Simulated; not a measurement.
# In2Nb2O8, r2SCAN: a self-consistent calculation at fixed positions

Program: an electronic-structure code (development build), plane waves with its own PAW datasets. The cell is disordered. It was generated, and needn't be a real material.

## Input

Lengths are in Å, energies in eV and positions fractional. Keys for the starting density, mixing and convergence are left out.

```yaml
crystal:
  lattice:
    - [5.269765, 0.399135, -0.076341]
    - [0.294455, 4.664022, -0.279076]
    - [-0.126291, 0.834278, 6.382642]
  atoms:
    - { symbol: In, position: [0.642551, 0.103606, 0.676329] }
    - { symbol: In, position: [0.17618, 0.586974, 0.394907] }
    - { symbol: Nb, position: [0.409373, 0.645057, 0.910244] }
    - { symbol: Nb, position: [0.954174, 0.311261, 0.020677] }
    - { symbol: O, position: [0.197433, 0.259381, 0.691022] }
    - { symbol: O, position: [0.567378, 0.700531, 0.27627] }
    - { symbol: O, position: [0.998373, 0.803457, 0.076613] }
    - { symbol: O, position: [0.810932, 0.941675, 0.293754] }
    - { symbol: O, position: [0.923775, 0.660814, 0.691938] }
    - { symbol: O, position: [0.408266, 0.109495, 0.126476] }
    - { symbol: O, position: [0.769559, 0.489542, 0.483189] }
    - { symbol: O, position: [0.614522, 0.300788, 0.285145] }
kpoints:
  mp_grid: { grid: [4, 4, 3], shift: [0.5, 0.5, 0.0] }
magnetization:
  spin_polarized: false
scf:
  occupations: { method: fermi_dirac }
  lower_state_search: "off"
hamiltonian:
  pseudopotentials: { kind: paw }
  xc: r2scan
basis:
  ecutwfc: 500
```

## Result

- Free energy: -24875.2714 eV per cell, -2072.9393 eV per atom (its zero depends on the PAW datasets)
- Energy extrapolated to zero smearing: -24875.1517 eV per cell
- Valence electrons: 100
- k-points at the start of the run: 24
- Spin: not polarised

Electrons near each atom are the smooth valence density's integral over a sphere (radii in Å: In 1.40, Nb 1.40, O 0.95). The spheres may overlap, only waves up to 11 Å⁻¹ are summed, and the values aren't ionic charges.

| Atom | Electrons |
|---|---|
| In 1 | 11.33 |
| In 2 | 11.27 |
| Nb 3 | 10.83 |
| Nb 4 | 10.82 |
| O 5 | 5.48 |
| O 6 | 5.41 |
| O 7 | 5.54 |
| O 8 | 5.44 |
| O 9 | 5.47 |
| O 10 | 5.42 |
| O 11 | 5.47 |
| O 12 | 5.43 |

Long-wave Fourier components of the smooth valence density, as its integral over the cell times exp(-iG·r), in electrons:

| h k l | d, Å | Re | Im |
|---|---|---|---|
| 0 0 1 | 6.419 | 1.88 | -5.40 |
| 1 0 0 | 5.231 | 0.53 | 6.84 |
| 0 1 0 | 4.624 | -10.7 | 0.17 |
| 1 0 -1 | 4.125 | -0.68 | -6.56 |
| 1 0 1 | 3.989 | 2.76 | -6.30 |
| 0 1 1 | 3.889 | 10.5 | 0.59 |
| 1 1 0 | 3.735 | -1.59 | 10.8 |
| 0 1 -1 | 3.629 | -0.75 | -2.35 |
| 1 1 1 | 3.278 | 6.40 | -17.1 |
| 1 -1 0 | 3.245 | -10.7 | 5.41 |
| 0 0 2 | 3.210 | -4.86 | -1.82 |
| 1 1 -1 | 3.181 | 4.01 | -5.78 |
| 1 -1 -1 | 2.984 | 5.87 | 6.70 |
| 1 -1 1 | 2.815 | 1.09 | 2.43 |

This state isn't known to be the ground state.
